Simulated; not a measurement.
# Fe2LiO6Cd3, a composed functional: a self-consistent calculation at fixed positions

Program: an electronic-structure code (development build), plane waves with its own PAW datasets. The cell is a known structure type with other elements put in, at an estimated volume. It was generated, and needn't be a real material.

## Input

Lengths are in Å, energies in eV and positions fractional. Keys for the starting density, mixing and convergence are left out.

```yaml
crystal:
  lattice:
    - [2.672316, 4.620443, 0.0]
    - [2.672316, -4.620443, 0.0]
    - [1.808046, 0.0, -6.425452]
  atoms:
    - { symbol: Fe, position: [0.3337, 0.6663, 0.0] }
    - { symbol: Fe, position: [0.6663, 0.3337, 0.0] }
    - { symbol: Li, position: [0.0, 0.0, 0.0] }
    - { symbol: O, position: [0.39, 0.39, 0.848] }
    - { symbol: O, position: [0.61, 0.61, 0.152] }
    - { symbol: O, position: [0.7214, 0.0746, 0.836] }
    - { symbol: O, position: [0.9254, 0.2786, 0.164] }
    - { symbol: O, position: [0.2786, 0.9254, 0.164] }
    - { symbol: O, position: [0.0746, 0.7214, 0.836] }
    - { symbol: Cd, position: [0.8234, 0.1766, 0.5] }
    - { symbol: Cd, position: [0.1766, 0.8234, 0.5] }
    - { symbol: Cd, position: [0.5, 0.5, 0.5] }
kpoints:
  mp_grid: { grid: [4, 4, 3], shift: [0.0, 0.0, 0.5] }
magnetization:
  spin_polarized: false
scf:
  occupations: { method: fermi_dirac }
  lower_state_search: "off"
hamiltonian:
  pseudopotentials: { kind: paw }
  xc: { exchange: { slater: 0.79, b88: 0.21 }, correlation: pbe }
basis:
  ecutwfc: 420
```

## Result

- Free energy: -36652.4902 eV per cell, -3054.3742 eV per atom (its zero depends on the PAW datasets)
- Energy extrapolated to zero smearing: -36652.3003 eV per cell
- Valence electrons: 131
- k-points at the start of the run: 17
- Spin: not polarised

Electrons near each atom are the smooth valence density's integral over a sphere (radii in Å: Fe 1.40, Li 1.40, O 0.95, Cd 1.40). The spheres may overlap, only waves up to 11 Å⁻¹ are summed, and the values aren't ionic charges.

| Atom | Electrons |
|---|---|
| Fe 1 | 15.99 |
| Fe 2 | 15.99 |
| Li 3 | 3.39 |
| O 4 | 5.49 |
| O 5 | 5.49 |
| O 6 | 5.49 |
| O 7 | 5.49 |
| O 8 | 5.49 |
| O 9 | 5.49 |
| Cd 10 | 18.78 |
| Cd 11 | 18.78 |
| Cd 12 | 18.71 |

Long-wave Fourier components of the smooth valence density, as its integral over the cell times exp(-iG·r), in electrons:

| h k l | d, Å | Re | Im |
|---|---|---|---|
| 0 0 1 | 6.426 | -4.05 | 0.00 |
| 1 -1 0 | 4.620 | -16.7 | 0.00 |
| 0 1 0 | 4.495 | -13.5 | 0.00 |
| 1 0 0 | 4.495 | -13.5 | 0.00 |
| 0 1 1 | 4.177 | -9.22 | 0.00 |
| 1 0 1 | 4.177 | -9.22 | 0.00 |
| 1 -1 1 | 3.751 | -7.56 | 0.00 |
| 1 -1 -1 | 3.751 | -7.56 | 0.00 |
| 0 1 -1 | 3.332 | -9.67 | 0.00 |
| 1 0 -1 | 3.332 | -9.67 | 0.00 |
| 0 0 2 | 3.213 | 55.4 | 0.00 |
| 0 1 2 | 2.967 | -10.4 | 0.00 |
| 1 0 2 | 2.967 | -10.4 | 0.00 |
| 1 1 1 | 2.648 | -30.3 | 0.00 |

This state isn't known to be the ground state.
